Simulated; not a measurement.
# KTb2S7, r2SCAN: a self-consistent calculation at fixed positions

Program: an electronic-structure code (development build), plane waves with its own PAW datasets. The cell is a known structure type with other elements put in, at an estimated volume. It was generated, and needn't be a real material.

## Input

Lengths are in Å, energies in eV and positions fractional. Keys for the starting density, mixing and convergence are left out.

```yaml
crystal:
  lattice:
    - [7.498749, 0.0, 0.0]
    - [0.0, 4.844091, 0.0]
    - [-3.233445, 0.0, 6.647202]
  atoms:
    - { symbol: K, position: [0.5, 0.5, 0.0] }
    - { symbol: Tb, position: [0.1922, 0.0, 0.3088] }
    - { symbol: Tb, position: [0.8078, 0.0, 0.6912] }
    - { symbol: S, position: [0.543, 0.0, 0.329] }
    - { symbol: S, position: [0.457, 0.0, 0.671] }
    - { symbol: S, position: [0.1674, 0.0, 0.9546] }
    - { symbol: S, position: [0.8326, 0.0, 0.0454] }
    - { symbol: S, position: [0.2112, 0.5, 0.2932] }
    - { symbol: S, position: [0.7888, 0.5, 0.7068] }
    - { symbol: S, position: [0.0, 0.8928, 0.5] }
kpoints:
  mp_grid: { grid: [3, 4, 3], shift: [0.5, 0.5, 0.5] }
magnetization:
  spin_polarized: false
scf:
  occupations: { method: fermi_dirac }
  lower_state_search: standard
hamiltonian:
  pseudopotentials: { kind: paw }
  xc: r2scan
basis:
  ecutwfc: 500
```

## Result

- Free energy: -27790.2986 eV per cell, -2779.0299 eV per atom (its zero depends on the PAW datasets)
- Energy extrapolated to zero smearing: -27790.1144 eV per cell
- Valence electrons: 89
- k-points at the start of the run: 10
- Spin: not polarised

Electrons near each atom are the smooth valence density's integral over a sphere (radii in Å: K 1.40, Tb 1.40, S 1.32). The spheres may overlap, only waves up to 11 Å⁻¹ are summed, and the values aren't ionic charges.

| Atom | Electrons |
|---|---|
| K 1 | 7.81 |
| Tb 2 | 17.33 |
| Tb 3 | 17.33 |
| S 4 | 5.22 |
| S 5 | 5.22 |
| S 6 | 5.22 |
| S 7 | 5.22 |
| S 8 | 5.32 |
| S 9 | 5.32 |
| S 10 | 5.23 |

Long-wave Fourier components of the smooth valence density, as its integral over the cell times exp(-iG·r), in electrons:

| h k l | d, Å | Re | Im |
|---|---|---|---|
| 1 0 0 | 6.743 | 7.06 | 0.00 |
| 0 0 1 | 6.647 | -7.35 | 0.00 |
| 1 0 -1 | 6.311 | 25.4 | 0.00 |
| 0 1 0 | 4.844 | 35.5 | 2.72 |
| 1 0 1 | 3.949 | -34.4 | 0.00 |
| 1 1 0 | 3.934 | 13.5 | 2.30 |
| 1 -1 0 | 3.934 | 13.5 | -2.30 |
| 0 1 1 | 3.915 | -13.4 | -2.30 |
| 0 1 -1 | 3.915 | -13.4 | -2.30 |
| 1 1 -1 | 3.843 | 20.4 | -2.16 |
| 1 -1 -1 | 3.843 | 20.4 | 2.16 |
| 2 0 -1 | 3.738 | 26.3 | 0.00 |
| 1 0 -2 | 3.689 | -26.2 | 0.00 |
| 2 0 0 | 3.372 | -13.4 | 0.00 |

This state isn't known to be the ground state.
